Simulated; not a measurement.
# Ge2Zr2Se2, r2SCAN: a self-consistent calculation at fixed positions

Program: an electronic-structure code (development build), plane waves with its own PAW datasets. The cell matches entry 1538436 of the Crystallography Open Database, at 1.030 times its volume per atom.

## Input

Lengths are in Å, energies in eV and positions fractional. Keys for the starting density, mixing and convergence are left out.

```yaml
crystal:
  lattice:
    - [3.72636, 0.0, 0.0]
    - [0.0, 3.72636, 0.0]
    - [0.0, 0.0, 8.321194]
  atoms:
    - { symbol: Ge, position: [0.0, 0.0, 0.0] }
    - { symbol: Ge, position: [0.5, 0.5, 0.0] }
    - { symbol: Zr, position: [0.0, 0.5, 0.268] }
    - { symbol: Zr, position: [0.5, 0.0, 0.732] }
    - { symbol: Se, position: [0.0, 0.5, 0.618] }
    - { symbol: Se, position: [0.5, 0.0, 0.382] }
kpoints:
  mp_grid: { grid: [5, 5, 2], shift: [0.0, 0.0, 0.5] }
magnetization:
  spin_polarized: false
scf:
  occupations: { method: fermi_dirac, width: 0.0583 }
  lower_state_search: "off"
hamiltonian:
  pseudopotentials: { kind: paw }
  xc: r2scan
basis:
  ecutwfc: 500
```

## Result

- Free energy: -27959.1133 eV per cell, -4659.8522 eV per atom (its zero depends on the PAW datasets)
- Energy extrapolated to zero smearing: -27959.0972 eV per cell
- Valence electrons: 84
- k-points at the start of the run: 6
- Spin: not polarised

Electrons near each atom are the smooth valence density's integral over a sphere (radii in Å: Ge 1.40, Zr 1.40, Se 1.40). The spheres may overlap, only waves up to 11 Å⁻¹ are summed, and the values aren't ionic charges.

| Atom | Electrons |
|---|---|
| Ge 1 | 13.23 |
| Ge 2 | 13.23 |
| Zr 3 | 9.92 |
| Zr 4 | 9.92 |
| Se 5 | 15.28 |
| Se 6 | 15.28 |

Long-wave Fourier components of the smooth valence density, as its integral over the cell times exp(-iG·r), in electrons:

| h k l | d, Å | Re | Im |
|---|---|---|---|
| 0 0 1 | 8.321 | 1.75 | 0.00 |
| 0 0 2 | 4.161 | 9.36 | 0.00 |
| 0 1 1 | 3.401 | 0.00 | -2.55 |
| 0 1 -1 | 3.401 | 0.00 | 2.55 |
| 1 0 1 | 3.401 | 0.00 | 2.55 |
| 1 0 -1 | 3.401 | 0.00 | -2.55 |
| 0 1 2 | 2.776 | 0.00 | 18.3 |
| 0 1 -2 | 2.776 | 0.00 | -18.3 |
| 1 0 2 | 2.776 | 0.00 | -18.3 |
| 1 0 -2 | 2.776 | 0.00 | 18.3 |
| 0 0 3 | 2.774 | 34.3 | 0.00 |
| 1 1 0 | 2.635 | -11.9 | 0.00 |
| 1 -1 0 | 2.635 | -11.9 | 0.00 |
| 1 1 1 | 2.512 | 32.6 | 0.00 |

This state isn't known to be the ground state.
